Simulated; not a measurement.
# Mo8Te15Se, r2SCAN: a self-consistent calculation at fixed positions

Program: an electronic-structure code (development build), plane waves with its own PAW datasets. The cell is a crystal's, with a point defect. It was generated, and needn't be a real material.

## Input

Lengths are in Å, energies in eV and positions fractional. Keys for the starting density, mixing and convergence are left out.

```yaml
crystal:
  lattice:
    - [3.554397, 6.171797, 0.049444]
    - [-3.382561, 6.072587, -0.055729]
    - [1.985871, 3.078699, 13.972987]
  atoms:
    - { symbol: Mo, position: [0.06651, 0.167093, 0.257682] }
    - { symbol: Mo, position: [0.031675, 0.665224, 0.237135] }
    - { symbol: Mo, position: [0.54361, 0.135828, 0.244391] }
    - { symbol: Mo, position: [0.549855, 0.68952, 0.241993] }
    - { symbol: Mo, position: [0.449768, 0.321728, 0.743859] }
    - { symbol: Mo, position: [0.439144, 0.846218, 0.773771] }
    - { symbol: Mo, position: [0.956826, 0.348639, 0.757498] }
    - { symbol: Mo, position: [0.942277, 0.855356, 0.75416] }
    - { symbol: Te, position: [0.291995, 0.166089, 0.632939] }
    - { symbol: Te, position: [0.33294, 0.67766, 0.626657] }
    - { symbol: Te, position: [0.833053, 0.124266, 0.625394] }
    - { symbol: Te, position: [0.884378, 0.643726, 0.604389] }
    - { symbol: Te, position: [0.319767, 0.301989, 0.111006] }
    - { symbol: Te, position: [0.300825, 0.767866, 0.129438] }
    - { symbol: Te, position: [0.706434, 0.365368, 0.139942] }
    - { symbol: Te, position: [0.751878, 0.852099, 0.141175] }
    - { symbol: Te, position: [0.244545, 0.176615, 0.875374] }
    - { symbol: Te, position: [0.246684, 0.625365, 0.886704] }
    - { symbol: Se, position: [0.713757, 0.117145, 0.885573] }
    - { symbol: Te, position: [0.719867, 0.676317, 0.86092] }
    - { symbol: Te, position: [0.119985, 0.33407, 0.389077] }
    - { symbol: Te, position: [0.138179, 0.875782, 0.365514] }
    - { symbol: Te, position: [0.652081, 0.329545, 0.360678] }
    - { symbol: Te, position: [0.635665, 0.82585, 0.37328] }
kpoints:
  mp_grid: { grid: [3, 3, 2], shift: [0.0, 0.5, 0.5] }
magnetization:
  spin_polarized: false
scf:
  occupations: { method: fermi_dirac }
  lower_state_search: "off"
hamiltonian:
  pseudopotentials: { kind: paw }
  xc: r2scan
basis:
  ecutwfc: 500
```

## Result

- Free energy: -150133.8123 eV per cell, -6255.5755 eV per atom (its zero depends on the PAW datasets)
- Energy extrapolated to zero smearing: -150133.7065 eV per cell
- Valence electrons: 368
- k-points at the start of the run: 9
- Spin: not polarised

Electrons near each atom are the smooth valence density's integral over a sphere (radii in Å: Mo 1.40, Te 1.40, Se 1.40). The spheres may overlap, only waves up to 11 Å⁻¹ are summed, and the values aren't ionic charges.

| Atom | Electrons |
|---|---|
| Mo 1 | 12.94 |
| Mo 2 | 12.86 |
| Mo 3 | 13.31 |
| Mo 4 | 13.33 |
| Mo 5 | 12.79 |
| Mo 6 | 12.96 |
| Mo 7 | 12.89 |
| Mo 8 | 12.88 |
| Te 9 | 14.37 |
| Te 10 | 14.21 |
| Te 11 | 14.34 |
| Te 12 | 14.09 |
| Te 13 | 14.26 |
| Te 14 | 14.42 |
| Te 15 | 14.45 |
| Te 16 | 14.93 |
| Te 17 | 14.47 |
| Te 18 | 14.20 |
| Se 19 | 15.06 |
| Te 20 | 14.64 |
| Te 21 | 14.22 |
| Te 22 | 14.42 |
| Te 23 | 14.28 |
| Te 24 | 14.36 |

Long-wave Fourier components of the smooth valence density, as its integral over the cell times exp(-iG·r), in electrons:

| h k l | d, Å | Re | Im |
|---|---|---|---|
| 0 0 1 | 13.944 | 3.35 | -3.56 |
| 0 0 2 | 6.972 | -100 | 2.38 |
| 1 0 1 | 5.998 | -12.6 | 8.82 |
| 1 1 0 | 5.980 | -10.0 | 6.99 |
| 1 1 1 | 5.976 | -7.37 | 8.14 |
| 0 1 0 | 5.960 | 7.10 | 1.81 |
| 1 0 0 | 5.934 | -10.2 | -1.92 |
| 0 1 -1 | 5.534 | -7.26 | 0.23 |
| 0 1 1 | 5.428 | 0.73 | 3.17 |
| 1 0 2 | 5.165 | 1.21 | -2.76 |
| 1 1 -1 | 5.116 | 7.25 | 19.1 |
| 1 1 2 | 5.108 | 14.5 | -3.28 |
| 1 0 -1 | 5.045 | -29.4 | -9.74 |
| 0 0 3 | 4.648 | -11.6 | 10.4 |

This state isn't known to be the ground state.
